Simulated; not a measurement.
# AgPr, HSE06: a self-consistent calculation at fixed positions

Program: an electronic-structure code (development build), plane waves with its own PAW datasets. The cell is a known structure type with other elements put in, at an estimated volume. It was generated, and needn't be a real material.

## Input

Lengths are in Å, energies in eV and positions fractional. Keys for the starting density, mixing and convergence are left out.

```yaml
crystal:
  lattice:
    - [3.691152, 0.0, 0.0]
    - [0.0, 3.691152, 0.0]
    - [0.0, 0.0, 3.691152]
  atoms:
    - { symbol: Ag, position: [0.0, 0.0, 0.0] }
    - { symbol: Pr, position: [0.5, 0.5, 0.5] }
kpoints:
  mp_grid: { grid: [3, 3, 3], shift: [0, 0, 0] }
magnetization:
  spin_polarized: false
scf:
  occupations: { method: fermi_dirac }
hamiltonian:
  pseudopotentials: { kind: paw }
  xc: hse06
basis:
  ecutwfc: 420
```

## Result

The hybrid ran on the mesh above. Its free energy and density were then corrected to a 5×5×5 mesh, by adding the change that a PBE run showed between the two meshes.

- Free energy: -14530.2733 eV per cell, -7265.1366 eV per atom (its zero depends on the PAW datasets)
- Valence electrons: 32
- Spin: not polarised

Electrons near each atom are the smooth valence density's integral over a sphere (radii in Å: Ag 1.40, Pr 1.40). The spheres may overlap, only waves up to 11 Å⁻¹ are summed, and the values aren't ionic charges.

| Atom | Electrons |
|---|---|
| Ag 1 | 18.17 |
| Pr 2 | 10.37 |

Long-wave Fourier components of the smooth valence density, as its integral over the cell times exp(-iG·r), in electrons:

| h k l | d, Å | Re | Im |
|---|---|---|---|
| 0 0 1 | 3.691 | 7.30 | 0.00 |
| 0 1 0 | 3.691 | 7.30 | 0.00 |
| 1 0 0 | 3.691 | 7.30 | 0.00 |
| 0 1 1 | 2.610 | 15.7 | 0.00 |
| 0 1 -1 | 2.610 | 15.7 | 0.00 |
| 1 0 1 | 2.610 | 15.7 | 0.00 |
| 1 0 -1 | 2.610 | 15.7 | 0.00 |
| 1 1 0 | 2.610 | 15.7 | 0.00 |
| 1 -1 0 | 2.610 | 15.7 | 0.00 |
| 1 1 1 | 2.131 | 6.04 | 0.00 |
| 1 1 -1 | 2.131 | 6.04 | 0.00 |
| 1 -1 1 | 2.131 | 6.04 | 0.00 |
| 1 -1 -1 | 2.131 | 5.98 | 0.00 |
| 0 0 2 | 1.846 | 9.21 | 0.00 |

A later search on this cell and these settings reached a state 167 meV per atom lower, so the state above isn't the ground state.
